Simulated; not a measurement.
# TeCd, PBEsol: a self-consistent calculation at fixed positions

Program: an electronic-structure code (development build), plane waves with its own PAW datasets. The cell matches entry 1010539 of the Crystallography Open Database, at 0.929 times its volume per atom.

## Input

Lengths are in Å, energies in eV and positions fractional. Keys for the starting density, mixing and convergence are left out.

```yaml
crystal:
  lattice:
    - [0.0, 3.12695, 3.12695]
    - [3.12695, 0.0, 3.12695]
    - [3.12695, 3.12695, 0.0]
  atoms:
    - { symbol: Te, position: [0.25, 0.25, 0.25] }
    - { symbol: Cd, position: [0.0, 0.0, 0.0] }
kpoints:
  mp_grid: { grid: [5, 5, 5], shift: [0.0, 0.0, 0.0] }
magnetization:
  spin_polarized: false
scf:
  occupations: { method: cold, width: 0.0163 }
  lower_state_search: "off"
hamiltonian:
  pseudopotentials: { kind: paw }
  xc: pbesol
basis:
  ecutwfc: 420
```

## Result

- Free energy: -15086.2002 eV per cell, -7543.1001 eV per atom (its zero depends on the PAW datasets)
- Energy extrapolated to zero smearing: -15086.2002 eV per cell
- Valence electrons: 36
- k-points at the start of the run: 10
- Spin: not polarised

Electrons near each atom are the smooth valence density's integral over a sphere (radii in Å: Te 1.40, Cd 1.40). The spheres may overlap, only waves up to 11 Å⁻¹ are summed, and the values aren't ionic charges.

| Atom | Electrons |
|---|---|
| Te 1 | 14.28 |
| Cd 2 | 18.89 |

Long-wave Fourier components of the smooth valence density, as its integral over the cell times exp(-iG·r), in electrons:

| h k l | d, Å | Re | Im |
|---|---|---|---|
| 0 0 1 | 3.611 | 15.0 | -10.9 |
| 0 1 0 | 3.611 | 15.0 | -10.9 |
| 1 0 0 | 3.611 | 15.0 | -10.9 |
| 1 1 1 | 3.611 | 15.0 | 10.9 |
| 0 1 1 | 3.127 | 4.06 | 0.00 |
| 1 0 1 | 3.127 | 4.06 | 0.00 |
| 1 1 0 | 3.127 | 4.06 | 0.00 |
| 0 1 -1 | 2.211 | 17.2 | 0.00 |
| 1 0 -1 | 2.211 | 17.2 | 0.00 |
| 1 1 2 | 2.211 | 17.2 | 0.00 |
| 1 -1 0 | 2.211 | 17.2 | 0.00 |
| 1 2 1 | 2.211 | 17.2 | 0.00 |
| 2 1 1 | 2.211 | 17.2 | 0.00 |
| 0 1 2 | 1.886 | 8.51 | 5.47 |

This state isn't known to be the ground state.
